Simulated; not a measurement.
# Hf2Pd2Si2, PBE: a self-consistent calculation at fixed positions

Program: an electronic-structure code (development build), plane waves with its own PAW datasets. The cell is a known structure type with other elements put in, then strained and with its atoms displaced. It was generated, and needn't be a real material.

## Input

Lengths are in Å, energies in eV and positions fractional. Keys for the starting density, mixing and convergence are left out.

```yaml
crystal:
  lattice:
    - [4.117087, 0.003041, 0.020544]
    - [-2.05591, 3.546542, -0.013813]
    - [0.033182, -0.006604, 6.733989]
  atoms:
    - { symbol: Hf, position: [0.046579, 0.0157, 0.503427] }
    - { symbol: Pd, position: [0.661131, 0.413587, 0.20838] }
    - { symbol: Pd, position: [0.756107, 0.340607, 0.777342] }
    - { symbol: Hf, position: [0.001002, 0.996004, 0.98054] }
    - { symbol: Si, position: [0.319598, 0.665459, 0.305451] }
    - { symbol: Si, position: [0.399785, 0.644164, 0.714734] }
kpoints:
  mp_grid: { grid: [5, 5, 3], shift: [0.0, 0.5, 0.0] }
magnetization:
  spin_polarized: false
scf:
  occupations: { method: fermi_dirac }
  lower_state_search: "off"
hamiltonian:
  pseudopotentials: { kind: paw }
  xc: pbe
basis:
  ecutwfc: 420
```

## Result

- Free energy: -46663.5154 eV per cell, -7777.2526 eV per atom (its zero depends on the PAW datasets)
- Energy extrapolated to zero smearing: -46663.4860 eV per cell
- Valence electrons: 96
- k-points at the start of the run: 38
- Spin: not polarised

Electrons near each atom are the smooth valence density's integral over a sphere (radii in Å: Hf 1.40, Pd 1.40, Si 1.40). The spheres may overlap, only waves up to 11 Å⁻¹ are summed, and the values aren't ionic charges.

| Atom | Electrons |
|---|---|
| Hf 1 | 24.11 |
| Pd 2 | 17.73 |
| Pd 3 | 17.83 |
| Hf 4 | 24.05 |
| Si 5 | 3.84 |
| Si 6 | 3.88 |

Long-wave Fourier components of the smooth valence density, as the integral over the cell of the density times exp(-iG·r), in electrons:

| h k l | d, Å | Re | Im |
|---|---|---|---|
| 0 0 1 | 6.734 | 5.08 | 3.80 |
| 1 0 0 | 3.563 | 29.2 | 16.1 |
| 1 -1 0 | 3.559 | 26.1 | -21.1 |
| 0 1 0 | 3.548 | 18.1 | -16.5 |
| 0 0 2 | 3.367 | 11.4 | 1.99 |
| 1 0 1 | 3.159 | -2.83 | 19.2 |
| 1 -1 1 | 3.159 | -7.15 | -9.11 |
| 0 1 -1 | 3.142 | -7.56 | -7.72 |
| 1 0 -1 | 3.140 | 1.69 | 1.62 |
| 0 1 1 | 3.136 | 0.57 | 4.27 |
| 1 -1 -1 | 3.134 | 4.52 | 5.26 |
| 1 -1 2 | 2.458 | 33.7 | 8.62 |
| 1 0 2 | 2.457 | 34.1 | -14.1 |
| 0 1 -2 | 2.445 | 41.5 | 4.76 |

This state isn't known to be the ground state.
